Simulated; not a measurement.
# Pd2B2Ce, a composed functional: a self-consistent calculation at fixed positions

Program: an electronic-structure code (development build), plane waves with its own PAW datasets. The cell is a known structure type with other elements put in, then strained and with its atoms displaced. It was generated, and needn't be a real material.

## Input

Lengths are in Å, energies in eV and positions fractional. Keys for the starting density, mixing and convergence are left out.

```yaml
crystal:
  lattice:
    - [0.009604, 3.9175, 0.014225]
    - [3.91786, 0.009604, 0.031922]
    - [1.925917, 1.946701, -4.665847]
  atoms:
    - { symbol: Pd, position: [0.745396, 0.231312, 0.491443] }
    - { symbol: Pd, position: [0.269742, 0.733733, 0.502928] }
    - { symbol: B, position: [0.390918, 0.381479, 0.256194] }
    - { symbol: B, position: [0.612684, 0.623777, 0.754698] }
    - { symbol: Ce, position: [0.001196, 0.996095, 0.011439] }
kpoints:
  mp_grid: { grid: [3, 3, 2], shift: [0, 0, 0] }
magnetization:
  spin_polarized: false
scf:
  occupations: { method: gaussian, width: 0.0427 }
hamiltonian:
  pseudopotentials: { kind: paw }
  xc:
    exchange: pbe
    correlation: pbe
    exx: [{ coeff: 0.242, omega: 0.748 }, { coeff: 0.102 }]
basis:
  ecutwfc: 420
```

## Result

The hybrid ran on the mesh above. Its free energy and density were then corrected to a 5×5×4 mesh, by adding the change that a PBE run showed between the two meshes.

- Free energy: -20841.0431 eV per cell, -4168.2086 eV per atom (its zero depends on the PAW datasets)
- Valence electrons: 54
- k-points at the start of the run: 10
- Spin: not polarised

Electrons near each atom are the smooth valence density's integral over a sphere (radii in Å: Pd 1.40, B 1.15, Ce 1.40). The spheres may overlap, only waves up to 11 Å⁻¹ are summed, and the values aren't ionic charges.

| Atom | Electrons |
|---|---|
| Pd 1 | 17.69 |
| Pd 2 | 17.69 |
| B 3 | 2.67 |
| B 4 | 2.60 |
| Ce 5 | 9.27 |

Long-wave Fourier components of the smooth valence density, as its integral over the cell times exp(-iG·r), in electrons:

| h k l | d, Å | Re | Im |
|---|---|---|---|
| 0 0 1 | 4.688 | -22.0 | -1.09 |
| 0 1 0 | 3.636 | 3.64 | 0.21 |
| 1 0 0 | 3.624 | 1.22 | 0.08 |
| 1 0 1 | 3.605 | 6.67 | -0.46 |
| 0 1 1 | 3.594 | 2.37 | -0.31 |
| 1 1 1 | 2.777 | -15.5 | -2.10 |
| 1 -1 0 | 2.763 | -15.4 | 3.31 |
| 0 1 -1 | 2.463 | 4.64 | 0.34 |
| 1 0 -1 | 2.452 | 4.69 | 0.16 |
| 1 0 2 | 2.435 | 1.24 | -0.50 |
| 0 1 2 | 2.424 | 5.46 | -0.22 |
| 1 1 0 | 2.407 | 21.6 | 1.22 |
| 1 -1 1 | 2.387 | 20.9 | -2.88 |
| 1 -1 -1 | 2.374 | 20.9 | -3.13 |

This state isn't known to be the ground state.
